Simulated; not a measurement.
# Tl2PbPd4, PBE: a self-consistent calculation at fixed positions

Program: an electronic-structure code (development build), plane waves with its own PAW datasets. The cell is a crystal's, with a point defect. It was generated, and needn't be a real material.

## Input

Lengths are in Å, energies in eV and positions fractional. Keys for the starting density, mixing and convergence are left out.

```yaml
crystal:
  lattice:
    - [-3.788472, 3.873638, 3.176774]
    - [3.814036, -3.90901, 3.248851]
    - [3.747315, 3.867853, -3.218614]
  atoms:
    - { symbol: Tl, position: [0.249894, 0.240721, 0.999519] }
    - { symbol: Tl, position: [0.750635, 0.73969, 0.995521] }
    - { symbol: Pb, position: [0.758005, 0.254617, 0.500568] }
    - { symbol: Pd, position: [0.677628, 0.172426, 0.852488] }
    - { symbol: Pd, position: [0.187269, 0.32781, 0.506608] }
    - { symbol: Pd, position: [0.312602, 0.827442, 0.140481] }
    - { symbol: Pd, position: [0.832991, 0.69397, 0.525614] }
kpoints:
  mp_grid: { grid: [4, 4, 4], shift: [0.5, 0.0, 0.0] }
magnetization:
  spin_polarized: false
scf:
  occupations: { method: fermi_dirac }
  lower_state_search: "off"
hamiltonian:
  pseudopotentials: { kind: paw }
  xc: pbe
basis:
  ecutwfc: 420
```

## Result

- Free energy: -62683.0916 eV per cell, -8954.7274 eV per atom (its zero depends on the PAW datasets)
- Energy extrapolated to zero smearing: -62683.0191 eV per cell
- Valence electrons: 112
- k-points at the start of the run: 32
- Spin: not polarised

Electrons near each atom are the smooth valence density's integral over a sphere (radii in Å: Tl 1.40, Pb 1.40, Pd 1.40). The spheres may overlap, only waves up to 11 Å⁻¹ are summed, and the values aren't ionic charges.

| Atom | Electrons |
|---|---|
| Tl 1 | 11.18 |
| Tl 2 | 11.18 |
| Pb 3 | 12.27 |
| Pd 4 | 17.08 |
| Pd 5 | 17.09 |
| Pd 6 | 17.06 |
| Pd 7 | 17.07 |

Long-wave Fourier components of the smooth valence density, as its integral over the cell times exp(-iG·r), in electrons:

| h k l | d, Å | Re | Im |
|---|---|---|---|
| 1 -1 0 | 5.438 | -1.69 | -1.93 |
| 0 0 1 | 5.380 | -2.18 | 3.94 |
| 0 1 -1 | 4.971 | 2.17 | 11.5 |
| 1 0 0 | 4.918 | 1.49 | 9.45 |
| 0 1 0 | 4.915 | 1.47 | -9.85 |
| 1 0 -1 | 4.877 | 2.08 | -11.0 |
| 1 -1 1 | 3.870 | -7.82 | -0.46 |
| 1 -1 -1 | 3.780 | -7.69 | -3.59 |
| 1 1 -1 | 3.213 | 26.4 | -0.59 |
| 1 -2 1 | 3.064 | 31.4 | 7.33 |
| 0 1 -2 | 3.034 | -34.7 | -8.11 |
| 2 -1 0 | 3.030 | 30.7 | -8.30 |
| 1 -2 0 | 3.028 | -34.9 | -9.53 |
| 1 0 1 | 3.019 | -34.8 | -6.74 |

This state isn't known to be the ground state.
